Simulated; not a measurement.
# IrO6Sr3, PBE: a self-consistent calculation at fixed positions

Program: an electronic-structure code (development build), plane waves with its own PAW datasets. The cell is disordered. It was generated, and needn't be a real material.

## Input

Lengths are in Å, energies in eV and positions fractional. Keys for the starting density, mixing and convergence are left out.

```yaml
crystal:
  lattice:
    - [5.814911, 0.418593, -0.159053]
    - [0.244464, 4.635406, -0.064459]
    - [0.024355, -0.607415, 5.859083]
  atoms:
    - { symbol: Ir, position: [0.927231, 0.58391, 0.923934] }
    - { symbol: O, position: [0.763289, 0.549963, 0.581521] }
    - { symbol: O, position: [0.532104, 0.395915, 0.132663] }
    - { symbol: O, position: [0.727193, 0.257222, 0.731658] }
    - { symbol: O, position: [0.248073, 0.565749, 0.142083] }
    - { symbol: O, position: [0.025353, 0.405998, 0.248342] }
    - { symbol: O, position: [0.691893, 0.06769, 0.025909] }
    - { symbol: Sr, position: [0.261189, 0.034673, 0.959992] }
    - { symbol: Sr, position: [0.343712, 0.453192, 0.550369] }
    - { symbol: Sr, position: [0.917405, 0.944853, 0.387075] }
kpoints:
  mp_grid: { grid: [3, 4, 3], shift: [0.0, 0.5, 0.5] }
magnetization:
  spin_polarized: false
scf:
  occupations: { method: fermi_dirac }
  lower_state_search: "off"
hamiltonian:
  pseudopotentials: { kind: paw }
  xc: pbe
basis:
  ecutwfc: 420
```

## Result

- Free energy: -25962.4405 eV per cell, -2596.2441 eV per atom (its zero depends on the PAW datasets)
- Energy extrapolated to zero smearing: -25962.3348 eV per cell
- Valence electrons: 83
- k-points at the start of the run: 18
- Spin: not polarised

Electrons near each atom are the smooth valence density's integral over a sphere (radii in Å: Ir 1.40, O 0.95, Sr 1.40). The spheres may overlap, only waves up to 11 Å⁻¹ are summed, and the values aren't ionic charges.

| Atom | Electrons |
|---|---|
| Ir 1 | 15.78 |
| O 2 | 5.50 |
| O 3 | 5.44 |
| O 4 | 5.44 |
| O 5 | 5.54 |
| O 6 | 5.57 |
| O 7 | 5.43 |
| Sr 8 | 8.17 |
| Sr 9 | 8.12 |
| Sr 10 | 8.14 |

Long-wave Fourier components of the smooth valence density, as its integral over the cell times exp(-iG·r), in electrons:

| h k l | d, Å | Re | Im |
|---|---|---|---|
| 0 0 1 | 5.850 | 14.6 | -0.71 |
| 1 0 0 | 5.786 | 12.8 | 7.18 |
| 0 1 0 | 4.576 | -18.9 | -4.25 |
| 1 0 -1 | 4.147 | 11.4 | -0.34 |
| 1 0 1 | 4.081 | -4.62 | -2.52 |
| 1 1 0 | 3.823 | -2.94 | 11.0 |
| 0 1 -1 | 3.821 | 1.11 | 2.00 |
| 0 1 1 | 3.421 | 0.43 | -0.46 |
| 1 -1 0 | 3.394 | -5.08 | -8.29 |
| 1 1 -1 | 3.367 | -17.0 | 4.23 |
| 1 1 1 | 3.056 | -2.42 | -2.42 |
| 1 -1 1 | 3.036 | -2.27 | -13.3 |
| 0 0 2 | 2.925 | 10.3 | -2.62 |
| 2 0 0 | 2.893 | -5.50 | 9.43 |

This state isn't known to be the ground state.
